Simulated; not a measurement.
# La4Ni4O12, PBE +U: a self-consistent calculation at fixed positions

Program: an electronic-structure code (development build), plane waves with its own PAW datasets. The cell matches entry 2104129 of the Crystallography Open Database, at 0.975 times its volume per atom.

## Input

Lengths are in Å, energies in eV and positions fractional. Keys for the starting density, mixing and convergence are left out.

```yaml
crystal:
  lattice:
    - [5.41100752, 3.12404585, 8.68972442]
    - [-2.70550376, 1.56202292, 4.34486221]
    - [0.0, -3.12404585, 4.34486221]
  atoms:
    - { symbol: La, position: [0.125, 0.25, 0.25] }
    - { symbol: La, position: [0.625, 0.25, 0.25] }
    - { symbol: La, position: [0.375, 0.75, 0.75] }
    - { symbol: La, position: [0.875, 0.75, 0.75] }
    - { symbol: Ni, position: [0.0, 0.0, 0.0] }
    - { symbol: Ni, position: [0.5, 0.0, 0.0] }
    - { symbol: Ni, position: [0.25, 0.5, 0.5] }
    - { symbol: Ni, position: [0.75, 0.5, 0.5] }
    - { symbol: O, position: [0.40005, 0.6999, 0.25] }
    - { symbol: O, position: [0.90005, 0.6999, 0.25] }
    - { symbol: O, position: [0.125, 0.8001, 0.6999] }
    - { symbol: O, position: [0.625, 0.8001, 0.6999] }
    - { symbol: O, position: [0.34995, 0.25, 0.8001] }
    - { symbol: O, position: [0.84995, 0.25, 0.8001] }
    - { symbol: O, position: [0.09995, 0.3001, 0.75] }
    - { symbol: O, position: [0.59995, 0.3001, 0.75] }
    - { symbol: O, position: [0.375, 0.1999, 0.3001] }
    - { symbol: O, position: [0.875, 0.1999, 0.3001] }
    - { symbol: O, position: [0.15005, 0.75, 0.1999] }
    - { symbol: O, position: [0.65005, 0.75, 0.1999] }
kpoints:
  mp_grid: { grid: [2, 4, 4], shift: [0.5, 0.0, 0.0] }
magnetization:
  spin_polarized: true
scf:
  occupations: { method: fermi_dirac }
hamiltonian:
  pseudopotentials: { kind: paw }
  xc: pbe
  hubbard:
    projectors: all-electron-ortho-atomic
    sites: [{ species: Ni, l: d, u_eff: 6.21 }]
total_charge: 1
basis:
  ecutwfc: 420
```

## Result

- Free energy: -55184.8755 eV per cell, -2759.2438 eV per atom (its zero depends on the PAW datasets)
- Energy extrapolated to zero smearing: -55184.8093 eV per cell
- Valence electrons: 187
- k-points at the start of the run: 10
- Spin: collinear
- Total spin moment of the cell: about 3.0 μB

Electrons near each atom are the smooth valence density's integral over a sphere (radii in Å: La 1.40, Ni 1.38, O 0.95). The spheres may overlap, only waves up to 11 Å⁻¹ are summed, and the values aren't ionic charges. The spin moments are the program's own, from other spheres that don't overlap.

| Atom | Electrons | Spin moment, μB |
|---|---|---|
| La 1 | 8.22 | 0.00 |
| La 2 | 8.22 | 0.00 |
| La 3 | 8.22 | 0.00 |
| La 4 | 8.22 | 0.00 |
| Ni 5 | 18.59 | 1.22 |
| Ni 6 | 18.59 | 1.22 |
| Ni 7 | 18.59 | 1.22 |
| Ni 8 | 18.59 | 1.22 |
| O 9 | 5.68 | -0.17 |
| O 10 | 5.68 | -0.17 |
| O 11 | 5.68 | -0.17 |
| O 12 | 5.68 | -0.17 |
| O 13 | 5.68 | -0.17 |
| O 14 | 5.68 | -0.17 |
| O 15 | 5.68 | -0.17 |
| O 16 | 5.68 | -0.17 |
| O 17 | 5.68 | -0.17 |
| O 18 | 5.68 | -0.17 |
| O 19 | 5.68 | -0.17 |
| O 20 | 5.68 | -0.17 |

Long-wave Fourier components of the smooth valence density, as its integral over the cell times exp(-iG·r), in electrons:

| h k l | d, Å | Re | Im |
|---|---|---|---|
| 0 1 1 | 3.805 | 54.4 | 0.00 |
| 2 0 1 | 3.805 | 54.4 | 0.00 |
| 2 1 0 | 3.805 | 54.4 | 0.00 |
| 2 -1 0 | 2.705 | 45.9 | 0.00 |
| 2 0 -1 | 2.705 | 45.9 | 0.00 |
| 0 1 -1 | 2.705 | 45.9 | 0.00 |
| 4 1 1 | 2.675 | 48.6 | 0.00 |
| 2 1 2 | 2.675 | 48.6 | 0.00 |
| 2 2 1 | 2.675 | 48.6 | 0.00 |
| 0 2 1 | 2.297 | -17.4 | 0.00 |
| 0 1 2 | 2.297 | 17.4 | 0.00 |
| 4 0 1 | 2.297 | 17.4 | 0.00 |
| 4 1 0 | 2.297 | -17.4 | 0.00 |
| 2 0 2 | 2.297 | -17.4 | 0.00 |

This state isn't known to be the ground state.
